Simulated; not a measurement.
# Fe2As2Mn2, PBE: a self-consistent calculation at fixed positions

Program: an electronic-structure code (development build), plane waves with its own PAW datasets. The cell is strained, with displaced atoms. It was generated, and needn't be a real material.

## Input

Lengths are in Å, energies in eV and positions fractional. Keys for the starting density, mixing and convergence are left out.

```yaml
crystal:
  lattice:
    - [3.738881, 0.010379, 0.044767]
    - [0.010379, 3.583777, -0.043625]
    - [0.0717, -0.069871, 6.017181]
  atoms:
    - { symbol: Fe, position: [0.000935, 0.975956, 0.006391] }
    - { symbol: Fe, position: [0.534066, 0.485372, 0.994839] }
    - { symbol: As, position: [0.013709, 0.490418, 0.736334] }
    - { symbol: As, position: [0.499013, 0.019537, 0.25434] }
    - { symbol: Mn, position: [0.026607, 0.494759, 0.32169] }
    - { symbol: Mn, position: [0.506167, 0.99148, 0.683158] }
kpoints:
  mp_grid: { grid: [5, 5, 3], shift: [0.5, 0.0, 0.5] }
magnetization:
  spin_polarized: false
scf:
  occupations: { method: fermi_dirac }
  lower_state_search: "off"
hamiltonian:
  pseudopotentials: { kind: paw }
  xc: pbe
basis:
  ecutwfc: 420
```

## Result

- Free energy: -26470.3114 eV per cell, -4411.7186 eV per atom (its zero depends on the PAW datasets)
- Energy extrapolated to zero smearing: -26470.1420 eV per cell
- Valence electrons: 92
- k-points at the start of the run: 38
- Spin: not polarised

Electrons near each atom are the smooth valence density's integral over a sphere (radii in Å: Fe 1.40, As 1.40, Mn 1.40). The spheres may overlap, only waves up to 11 Å⁻¹ are summed, and the values aren't ionic charges.

| Atom | Electrons |
|---|---|
| Fe 1 | 16.25 |
| Fe 2 | 16.27 |
| As 3 | 14.52 |
| As 4 | 14.55 |
| Mn 5 | 14.54 |
| Mn 6 | 14.52 |

Long-wave Fourier components of the smooth valence density, as its integral over the cell times exp(-iG·r), in electrons:

| h k l | d, Å | Re | Im |
|---|---|---|---|
| 0 0 1 | 6.015 | 16.3 | 0.01 |
| 1 0 0 | 3.738 | 0.10 | 0.09 |
| 0 1 0 | 3.583 | -0.17 | -1.07 |
| 1 0 1 | 3.209 | -1.85 | 3.64 |
| 1 0 -1 | 3.141 | 0.68 | 2.70 |
| 0 1 -1 | 3.111 | 2.20 | 2.64 |
| 0 1 1 | 3.046 | -0.56 | -1.20 |
| 0 0 2 | 3.007 | -10.5 | -0.94 |
| 1 1 0 | 2.595 | -16.1 | 2.66 |
| 1 -1 0 | 2.579 | -16.2 | -1.90 |
| 1 -1 1 | 2.400 | 26.0 | -5.99 |
| 1 1 -1 | 2.383 | 25.6 | 0.01 |
| 1 1 1 | 2.382 | 29.7 | -0.55 |
| 1 0 2 | 2.371 | 1.98 | 13.4 |

This state isn't known to be the ground state.
